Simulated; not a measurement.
# Ir4Th2, PBE: a self-consistent calculation at fixed positions

Program: an electronic-structure code (development build), plane waves with its own PAW datasets. The cell matches entry 1538761 of the Crystallography Open Database, at 1.002 times its volume per atom.

## Input

Lengths are in Å, energies in eV and positions fractional. Keys for the starting density, mixing and convergence are left out.

```yaml
crystal:
  lattice:
    - [0.0, 3.824243, 3.824243]
    - [3.824243, 0.0, 3.824243]
    - [3.824243, 3.824243, 0.0]
  atoms:
    - { symbol: Ir, position: [0.625, 0.625, 0.625] }
    - { symbol: Ir, position: [0.125, 0.625, 0.625] }
    - { symbol: Ir, position: [0.625, 0.625, 0.125] }
    - { symbol: Ir, position: [0.625, 0.125, 0.625] }
    - { symbol: Th, position: [0.0, 0.0, 0.0] }
    - { symbol: Th, position: [0.25, 0.25, 0.25] }
kpoints:
  mp_grid: { grid: [4, 4, 4], shift: [0.0, 0.0, 0.0] }
magnetization:
  spin_polarized: false
scf:
  occupations: { method: fermi_dirac }
  lower_state_search: "off"
hamiltonian:
  pseudopotentials: { kind: paw }
  xc: pbe
basis:
  ecutwfc: 420
```

## Result

- Free energy: -74213.4522 eV per cell, -12368.9087 eV per atom (its zero depends on the PAW datasets)
- Energy extrapolated to zero smearing: -74213.3575 eV per cell
- Valence electrons: 92
- k-points at the start of the run: 8
- Spin: not polarised

Electrons near each atom are the smooth valence density's integral over a sphere (radii in Å: Ir 1.40, Th 1.40). The spheres may overlap, only waves up to 11 Å⁻¹ are summed, and the values aren't ionic charges.

| Atom | Electrons |
|---|---|
| Ir 1 | 16.15 |
| Ir 2 | 16.15 |
| Ir 3 | 16.15 |
| Ir 4 | 16.15 |
| Th 5 | 8.72 |
| Th 6 | 8.72 |

Long-wave Fourier components of the smooth valence density, as its integral over the cell times exp(-iG·r), in electrons:

| h k l | d, Å | Re | Im |
|---|---|---|---|
| 0 0 1 | 4.416 | -11.7 | 11.7 |
| 0 1 0 | 4.416 | -11.7 | 11.7 |
| 1 0 0 | 4.416 | -11.7 | 11.7 |
| 1 1 1 | 4.416 | -11.7 | -11.7 |
| 0 1 -1 | 2.704 | 5.86 | 0.00 |
| 1 0 -1 | 2.704 | 5.86 | 0.00 |
| 1 1 2 | 2.704 | 5.86 | 0.00 |
| 1 -1 0 | 2.704 | 5.86 | 0.00 |
| 1 2 1 | 2.704 | 5.86 | 0.00 |
| 2 1 1 | 2.704 | 5.86 | 0.00 |
| 0 1 2 | 2.306 | 12.1 | 12.1 |
| 0 2 1 | 2.306 | 12.1 | 12.1 |
| 1 0 2 | 2.306 | 12.1 | 12.1 |
| 1 1 -1 | 2.306 | 12.1 | -12.1 |

This state isn't known to be the ground state.
